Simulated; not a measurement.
# Cl6Ge2, PBE: a self-consistent calculation at fixed positions

Program: an electronic-structure code (development build), plane waves with its own PAW datasets. The cell is a known structure type with other elements put in, then strained and with its atoms displaced. It was generated, and needn't be a real material.

## Input

Lengths are in Å, energies in eV and positions fractional. Keys for the starting density, mixing and convergence are left out.

```yaml
crystal:
  lattice:
    - [-0.036782, 6.803664, -0.001794]
    - [5.999624, -3.433887, 0.00714]
    - [-1.887658, 3.413317, -5.665308]
  atoms:
    - { symbol: Cl, position: [0.737665, 0.005861, 0.008038] }
    - { symbol: Cl, position: [0.26492, 0.990273, 0.99262] }
    - { symbol: Cl, position: [0.315692, 0.176768, 0.553809] }
    - { symbol: Cl, position: [0.711826, 0.837429, 0.432539] }
    - { symbol: Cl, position: [0.183026, 0.549475, 0.18647] }
    - { symbol: Cl, position: [0.80522, 0.439791, 0.80487] }
    - { symbol: Ge, position: [0.336384, 0.904112, 0.231045] }
    - { symbol: Ge, position: [0.657407, 0.091743, 0.779479] }
kpoints:
  mp_grid: { grid: [3, 3, 3], shift: [0.5, 0.0, 0.0] }
magnetization:
  spin_polarized: false
scf:
  occupations: { method: fermi_dirac }
  lower_state_search: "off"
hamiltonian:
  pseudopotentials: { kind: paw }
  xc: pbe
basis:
  ecutwfc: 420
```

## Result

- Free energy: -15070.1513 eV per cell, -1883.7689 eV per atom (its zero depends on the PAW datasets)
- Energy extrapolated to zero smearing: -15070.0451 eV per cell
- Valence electrons: 70
- k-points at the start of the run: 14
- Spin: not polarised

Electrons near each atom are the smooth valence density's integral over a sphere (radii in Å: Cl 1.28, Ge 1.40). The spheres may overlap, only waves up to 11 Å⁻¹ are summed, and the values aren't ionic charges.

| Atom | Electrons |
|---|---|
| Cl 1 | 6.29 |
| Cl 2 | 6.30 |
| Cl 3 | 6.28 |
| Cl 4 | 6.25 |
| Cl 5 | 6.31 |
| Cl 6 | 6.31 |
| Ge 7 | 13.46 |
| Ge 8 | 13.46 |

Long-wave Fourier components of the smooth valence density, as its integral over the cell times exp(-iG·r), in electrons:

| h k l | d, Å | Re | Im |
|---|---|---|---|
| 0 1 0 | 5.678 | 26.3 | -0.22 |
| 0 0 1 | 5.662 | 8.57 | -0.51 |
| 1 -1 1 | 5.591 | -12.9 | 0.53 |
| 1 0 0 | 5.543 | -13.3 | 0.24 |
| 1 -1 0 | 4.891 | -22.7 | -0.41 |
| 1 0 1 | 4.863 | -22.6 | -0.53 |
| 0 1 -1 | 4.842 | -14.5 | 0.38 |
| 0 1 1 | 3.497 | 20.9 | -0.17 |
| 1 -2 1 | 3.456 | -9.96 | -0.31 |
| 1 -1 2 | 3.439 | 23.0 | -0.42 |
| 1 0 -1 | 3.427 | 22.1 | 0.92 |
| 1 1 0 | 3.423 | -8.05 | 1.05 |
| 2 -1 1 | 3.402 | 28.6 | -0.05 |
| 1 -2 0 | 2.974 | -7.09 | -0.01 |

This state isn't known to be the ground state.
